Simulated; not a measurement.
# TbH2Sm4Mg4, r2SCAN: a self-consistent calculation at fixed positions

Program: an electronic-structure code (development build), plane waves with its own PAW datasets. The cell is a stack of two films. It was generated, and needn't be a real material.

## Input

Lengths are in Å, energies in eV and positions fractional. Keys for the starting density, mixing and convergence are left out.

```yaml
crystal:
  lattice:
    - [3.785231, -0.009299, 0.007692]
    - [0.009299, -3.814693, 0.002949]
    - [0.038694, -0.014836, 19.024136]
  atoms:
    - { symbol: Tb, position: [0.128069, 0.366286, 0.033624] }
    - { symbol: H, position: [0.618467, 0.350268, 0.097731] }
    - { symbol: H, position: [0.116086, 0.8513, 0.104389] }
    - { symbol: Sm, position: [0.402994, 0.882226, 0.30606] }
    - { symbol: Sm, position: [0.402871, 0.888041, 0.515617] }
    - { symbol: Sm, position: [0.408106, 0.885045, 0.724913] }
    - { symbol: Sm, position: [0.422757, 0.88929, 0.935908] }
    - { symbol: Mg, position: [0.922335, 0.381205, 0.203647] }
    - { symbol: Mg, position: [0.936639, 0.387584, 0.415075] }
    - { symbol: Mg, position: [0.926487, 0.396068, 0.620196] }
    - { symbol: Mg, position: [0.912586, 0.393873, 0.829015] }
kpoints:
  mp_grid: { grid: [5, 5, 1], shift: [0.0, 0.0, 0.0] }
magnetization:
  spin_polarized: false
scf:
  occupations: { method: fermi_dirac }
  lower_state_search: standard
hamiltonian:
  pseudopotentials: { kind: paw }
  xc: r2scan
basis:
  ecutwfc: 500
```

## Result

- Free energy: -50700.6527 eV per cell, -4609.1502 eV per atom (its zero depends on the PAW datasets)
- Energy extrapolated to zero smearing: -50700.2991 eV per cell
- Valence electrons: 125
- k-points at the start of the run: 13
- Spin: not polarised

Electrons near each atom are the smooth valence density's integral over a sphere (radii in Å: Tb 1.40, H 0.66, Sm 1.40, Mg 1.40). The spheres may overlap, only waves up to 11 Å⁻¹ are summed, and the values aren't ionic charges.

| Atom | Electrons |
|---|---|
| Tb 1 | 16.93 |
| H 2 | 0.64 |
| H 3 | 0.61 |
| Sm 4 | 13.68 |
| Sm 5 | 13.69 |
| Sm 6 | 13.68 |
| Sm 7 | 13.83 |
| Mg 8 | 8.79 |
| Mg 9 | 8.94 |
| Mg 10 | 8.94 |
| Mg 11 | 8.92 |

Long-wave Fourier components of the smooth valence density, as its integral over the cell times exp(-iG·r), in electrons:

| h k l | d, Å | Re | Im |
|---|---|---|---|
| 0 0 1 | 19.024 | 2.68 | 4.34 |
| 0 0 2 | 9.512 | 8.34 | 5.20 |
| 0 0 3 | 6.341 | 12.7 | 2.54 |
| 0 0 4 | 4.756 | 17.8 | -3.57 |
| 0 1 0 | 3.815 | -1.37 | -2.52 |
| 0 0 5 | 3.805 | -0.87 | -3.18 |
| 1 0 0 | 3.785 | 1.93 | -18.1 |
| 0 1 1 | 3.741 | -13.7 | -4.77 |
| 0 1 -1 | 3.739 | -2.41 | -14.9 |
| 1 0 1 | 3.715 | 6.71 | -13.7 |
| 1 0 -1 | 3.709 | 7.64 | -0.65 |
| 0 1 2 | 3.542 | -11.8 | 3.66 |
| 0 1 -2 | 3.539 | 5.58 | -14.3 |
| 1 0 2 | 3.522 | 2.73 | -21.2 |

This state isn't known to be the ground state.
